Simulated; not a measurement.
# Pt4Pr2, HSE06: a self-consistent calculation at fixed positions

Program: an electronic-structure code (development build), plane waves with its own PAW datasets. The cell is a known structure type with other elements put in, at an estimated volume. It was generated, and needn't be a real material.

## Input

Lengths are in Å, energies in eV and positions fractional. Keys for the starting density, mixing and convergence are left out.

```yaml
crystal:
  lattice:
    - [0.0, 3.893176, 3.893176]
    - [3.893176, 0.0, 3.893176]
    - [3.893176, 3.893176, 0.0]
  atoms:
    - { symbol: Pt, position: [0.625, 0.625, 0.625] }
    - { symbol: Pt, position: [0.125, 0.625, 0.625] }
    - { symbol: Pt, position: [0.625, 0.625, 0.125] }
    - { symbol: Pt, position: [0.625, 0.125, 0.625] }
    - { symbol: Pr, position: [0.0, 0.0, 0.0], spin: 2.0 }
    - { symbol: Pr, position: [0.25, 0.25, 0.25], spin: 2.0 }
kpoints:
  mp_grid: { grid: [4, 4, 4], shift: [0, 0, 0] }
magnetization:
  spin_polarized: true
scf:
  occupations: { method: fermi_dirac }
hamiltonian:
  pseudopotentials: { kind: paw }
  xc: hse06
basis:
  ecutwfc: 420
```

## Result

- Free energy: -63983.0964 eV per cell, -10663.8494 eV per atom (its zero depends on the PAW datasets)
- Energy extrapolated to zero smearing: -63983.0473 eV per cell
- Valence electrons: 98
- k-points at the start of the run: 8
- Spin: collinear
- Total spin moment of the cell: about 4.4 μB

Electrons near each atom are the smooth valence density's integral over a sphere (radii in Å: Pt 1.40, Pr 1.40). The spheres may overlap, only waves up to 11 Å⁻¹ are summed, and the values aren't ionic charges. The spin moments are the program's own, from other spheres that don't overlap.

| Atom | Electrons | Spin moment, μB |
|---|---|---|
| Pt 1 | 17.09 | -0.04 |
| Pt 2 | 17.09 | -0.04 |
| Pt 3 | 17.09 | -0.04 |
| Pt 4 | 17.09 | -0.04 |
| Pr 5 | 10.39 | 2.10 |
| Pr 6 | 10.39 | 2.10 |

Long-wave Fourier components of the smooth valence density, as its integral over the cell times exp(-iG·r), in electrons:

| h k l | d, Å | Re | Im |
|---|---|---|---|
| 1 1 1 | 4.495 | -11.7 | -11.7 |
| 0 0 1 | 4.495 | -11.7 | 11.7 |
| 0 1 0 | 4.495 | -11.7 | 11.7 |
| 1 0 0 | 4.495 | -11.7 | 11.7 |
| 1 2 1 | 2.753 | 9.60 | -0.01 |
| 2 1 1 | 2.753 | 9.61 | -0.01 |
| 0 1 -1 | 2.753 | 9.59 | 0.00 |
| 1 0 -1 | 2.753 | 9.60 | -0.01 |
| 1 1 2 | 2.753 | 9.60 | -0.01 |
| 1 -1 0 | 2.753 | 9.60 | -0.01 |
| 0 1 2 | 2.348 | 15.2 | 15.2 |
| 0 2 1 | 2.348 | 15.2 | 15.2 |
| 1 0 2 | 2.348 | 15.2 | 15.2 |
| 1 1 -1 | 2.348 | 15.2 | -15.2 |

This state isn't known to be the ground state. A hybrid can settle in a wrong state on a partly filled d or f shell, so these values are doubtful.
